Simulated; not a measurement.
# TmHg, r2SCAN: a self-consistent calculation at fixed positions

Program: an electronic-structure code (development build), plane waves with its own PAW datasets. The cell is a slab in vacuum. It was generated, and needn't be a real material.

## Input

Lengths are in Å, energies in eV and positions fractional. Keys for the starting density, mixing and convergence are left out.

```yaml
crystal:
  lattice:
    - [3.643392, 0.0, 0.0]
    - [-0.175422, -3.643045, 0.0]
    - [0.0, 0.0, 10.628294]
  atoms:
    - { symbol: Tm, position: [0.536286, 0.417019, 0.245767], spin: 2.0 }
    - { symbol: Hg, position: [0.988662, 0.911204, 0.082699] }
kpoints:
  mp_grid: { grid: [5, 5, 1], shift: [0.0, 0.0, 0.0] }
magnetization:
  spin_polarized: true
scf:
  occupations: { method: methfessel_paxton, width: 0.0138 }
hamiltonian:
  pseudopotentials: { kind: paw }
  xc: r2scan
basis:
  ecutwfc: 500
```

## Result

- Free energy: -26750.1028 eV per cell, -13375.0514 eV per atom (its zero depends on the PAW datasets)
- Energy extrapolated to zero smearing: -26750.1027 eV per cell
- Valence electrons: 43
- k-points at the start of the run: 13
- Spin: collinear
- Total spin moment of the cell: about 2.0 μB

Electrons near each atom are the smooth valence density's integral over a sphere (radii in Å: Tm 1.40, Hg 1.40). The spheres may overlap, only waves up to 11 Å⁻¹ are summed, and the values aren't ionic charges. The spin moments are the program's own, from other spheres that don't overlap.

| Atom | Electrons | Spin moment, μB |
|---|---|---|
| Tm 1 | 20.75 | 1.49 |
| Hg 2 | 18.61 | 0.03 |

Long-wave Fourier components of the smooth valence density, as the integral over the cell of the density times exp(-iG·r), in electrons:

| h k l | d, Å | Re | Im |
|---|---|---|---|
| 0 0 1 | 10.628 | 17.3 | -31.6 |
| 0 0 2 | 5.314 | -11.2 | -15.8 |
| 0 1 0 | 3.643 | -2.71 | -0.94 |
| 1 0 0 | 3.639 | -2.42 | 4.92 |
| 0 0 3 | 3.543 | -1.28 | 3.01 |
| 0 1 1 | 3.446 | 5.04 | 14.8 |
| 0 1 -1 | 3.446 | 14.4 | -2.57 |
| 1 0 1 | 3.443 | 15.7 | 10.4 |
| 1 0 -1 | 3.443 | 7.15 | -8.44 |
| 0 1 2 | 3.005 | 24.2 | 2.77 |
| 0 1 -2 | 3.005 | 13.7 | 19.5 |
| 1 0 2 | 3.003 | 22.5 | -13.0 |
| 1 0 -2 | 3.003 | 20.6 | 6.80 |
| 0 0 4 | 2.657 | 9.13 | -8.25 |

This state isn't known to be the ground state. An open f shell has many self-consistent states, and a run often ends in a higher one.
